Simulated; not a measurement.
# Cu4Rb4Mg2, PBE: a self-consistent calculation at fixed positions

Program: an electronic-structure code (development build), plane waves with its own PAW datasets. The cell is a known structure type with other elements put in, at an estimated volume. It was generated, and needn't be a real material.

## Input

Lengths are in Å, energies in eV and positions fractional. Keys for the starting density, mixing and convergence are left out.

```yaml
crystal:
  lattice:
    - [8.569764, 0.0, 0.0]
    - [0.0, 8.569764, 0.0]
    - [0.0, 0.0, 4.228616]
  atoms:
    - { symbol: Cu, position: [0.3783, 0.8783, 0.0] }
    - { symbol: Cu, position: [0.1217, 0.3783, 0.0] }
    - { symbol: Cu, position: [0.6217, 0.1217, 0.0] }
    - { symbol: Cu, position: [0.8783, 0.6217, 0.0] }
    - { symbol: Rb, position: [0.17225, 0.67225, 0.5] }
    - { symbol: Rb, position: [0.32775, 0.17225, 0.5] }
    - { symbol: Rb, position: [0.82775, 0.32775, 0.5] }
    - { symbol: Rb, position: [0.67225, 0.82775, 0.5] }
    - { symbol: Mg, position: [0.0, 0.0, 0.0] }
    - { symbol: Mg, position: [0.5, 0.5, 0.0] }
kpoints:
  mp_grid: { grid: [2, 2, 4], shift: [0.5, 0.5, 0.5] }
magnetization:
  spin_polarized: false
scf:
  occupations: { method: gaussian, width: 0.1439 }
  lower_state_search: "off"
hamiltonian:
  pseudopotentials: { kind: paw }
  xc: pbe
basis:
  ecutwfc: 420
```

## Result

- Free energy: -43412.5419 eV per cell, -4341.2542 eV per atom (its zero depends on the PAW datasets)
- Energy extrapolated to zero smearing: -43412.5293 eV per cell
- Valence electrons: 132
- k-points at the start of the run: 2
- Spin: not polarised

Electrons near each atom are the smooth valence density's integral over a sphere (radii in Å: Cu 1.40, Rb 1.40, Mg 1.40). The spheres may overlap, only waves up to 11 Å⁻¹ are summed, and the values aren't ionic charges.

| Atom | Electrons |
|---|---|
| Cu 1 | 18.17 |
| Cu 2 | 18.17 |
| Cu 3 | 18.17 |
| Cu 4 | 18.17 |
| Rb 5 | 7.51 |
| Rb 6 | 7.51 |
| Rb 7 | 7.51 |
| Rb 8 | 7.51 |
| Mg 9 | 8.69 |
| Mg 10 | 8.69 |

Long-wave Fourier components of the smooth valence density, as its integral over the cell times exp(-iG·r), in electrons:

| h k l | d, Å | Re | Im |
|---|---|---|---|
| 1 1 0 | 6.060 | -25.5 | 0.00 |
| 1 -1 0 | 6.060 | -25.5 | 0.00 |
| 0 2 0 | 4.285 | 5.68 | 0.00 |
| 2 0 0 | 4.285 | 5.68 | 0.00 |
| 0 0 1 | 4.229 | 59.0 | 0.00 |
| 1 2 0 | 3.833 | 28.6 | 0.00 |
| 1 -2 0 | 3.833 | -28.6 | 0.00 |
| 2 1 0 | 3.833 | -28.6 | 0.00 |
| 2 -1 0 | 3.833 | 28.6 | 0.00 |
| 1 1 1 | 3.468 | -13.0 | 0.00 |
| 1 1 -1 | 3.468 | -13.0 | 0.00 |
| 1 -1 1 | 3.468 | -13.0 | 0.00 |
| 1 -1 -1 | 3.468 | -13.0 | 0.00 |
| 2 2 0 | 3.030 | 19.5 | 0.00 |

This state isn't known to be the ground state.
